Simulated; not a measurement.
# TbB2Sb2, PBE +U: a self-consistent calculation at fixed positions

Program: an electronic-structure code (development build), plane waves with its own PAW datasets. The cell is a known structure type with other elements put in, then strained and with its atoms displaced. It was generated, and needn't be a real material.

## Input

Lengths are in Å, energies in eV and positions fractional. Keys for the starting density, mixing and convergence are left out.

```yaml
crystal:
  lattice:
    - [4.27322, -0.065035, -0.069897]
    - [-2.192932, 3.844154, -0.109167]
    - [-0.10986, -0.261552, 6.668629]
  atoms:
    - { symbol: Tb, position: [0.982389, 0.945914, 0.016608], spin: 3.0 }
    - { symbol: B, position: [0.372001, 0.669827, 0.588854], spin: 0.6 }
    - { symbol: B, position: [0.655111, 0.354981, 0.269421], spin: 0.6 }
    - { symbol: Sb, position: [0.352778, 0.65538, 0.200528], spin: 0.6 }
    - { symbol: Sb, position: [0.656187, 0.278222, 0.718427], spin: 0.6 }
kpoints:
  mp_grid: { grid: [5, 5, 3], shift: [0.5, 0.0, 0.0] }
magnetization:
  spin_polarized: true
scf:
  occupations: { method: fermi_dirac }
  lower_state_search: "off"
hamiltonian:
  pseudopotentials: { kind: paw }
  xc: pbe
  hubbard: { projectors: atomic, sites: [{ species: Tb, l: f, u_eff: 3.94 }] }
basis:
  ecutwfc: 420
```

## Result

- Free energy: -23219.4646 eV per cell, -4643.8929 eV per atom (its zero depends on the PAW datasets)
- Valence electrons: 55
- Spin: collinear
- Total spin moment of the cell: about 6.2 μB

Electrons near each atom are the smooth valence density's integral over a sphere (radii in Å: Tb 1.40, B 1.15, Sb 1.40). The spheres may overlap, only waves up to 11 Å⁻¹ are summed, and the values aren't ionic charges. The spin moments are the program's own, from other spheres that don't overlap.

| Atom | Electrons | Spin moment, μB |
|---|---|---|
| Tb 1 | 16.92 | 6.02 |
| B 2 | 2.23 | 0.00 |
| B 3 | 2.36 | 0.03 |
| Sb 4 | 13.37 | 0.00 |
| Sb 5 | 13.07 | -0.01 |

Eigenvalues of the Hubbard occupation matrices (spin up; spin down):

- Tb 1 4f: 1.00 1.00 1.00 1.00 1.00 1.00 1.00; 0.01 0.01 0.01 0.02 0.02 0.03 1.00

Long-wave Fourier components of the smooth valence density, as its integral over the cell times exp(-iG·r), in electrons:

| h k l | d, Å | Re | Im |
|---|---|---|---|
| 0 0 1 | 6.651 | 15.6 | -2.59 |
| 0 1 0 | 3.802 | 2.94 | 2.97 |
| 1 -1 0 | 3.775 | 1.04 | -0.44 |
| 1 0 0 | 3.673 | -0.98 | 1.98 |
| 0 1 -1 | 3.417 | -4.46 | 4.75 |
| 0 0 2 | 3.325 | -5.29 | -12.9 |
| 1 0 -1 | 3.311 | 25.5 | -1.07 |
| 1 -1 1 | 3.294 | 25.3 | -4.57 |
| 1 -1 -1 | 3.272 | 0.11 | 5.07 |
| 0 1 1 | 3.195 | 25.6 | 9.91 |
| 1 0 1 | 3.128 | -0.79 | -2.42 |
| 0 1 -2 | 2.605 | 12.1 | 4.93 |
| 1 0 -2 | 2.552 | 19.3 | -3.58 |
| 1 -1 2 | 2.505 | 19.1 | -0.30 |

This state isn't known to be the ground state. An open f shell has many self-consistent states, and a run often ends in a higher one.
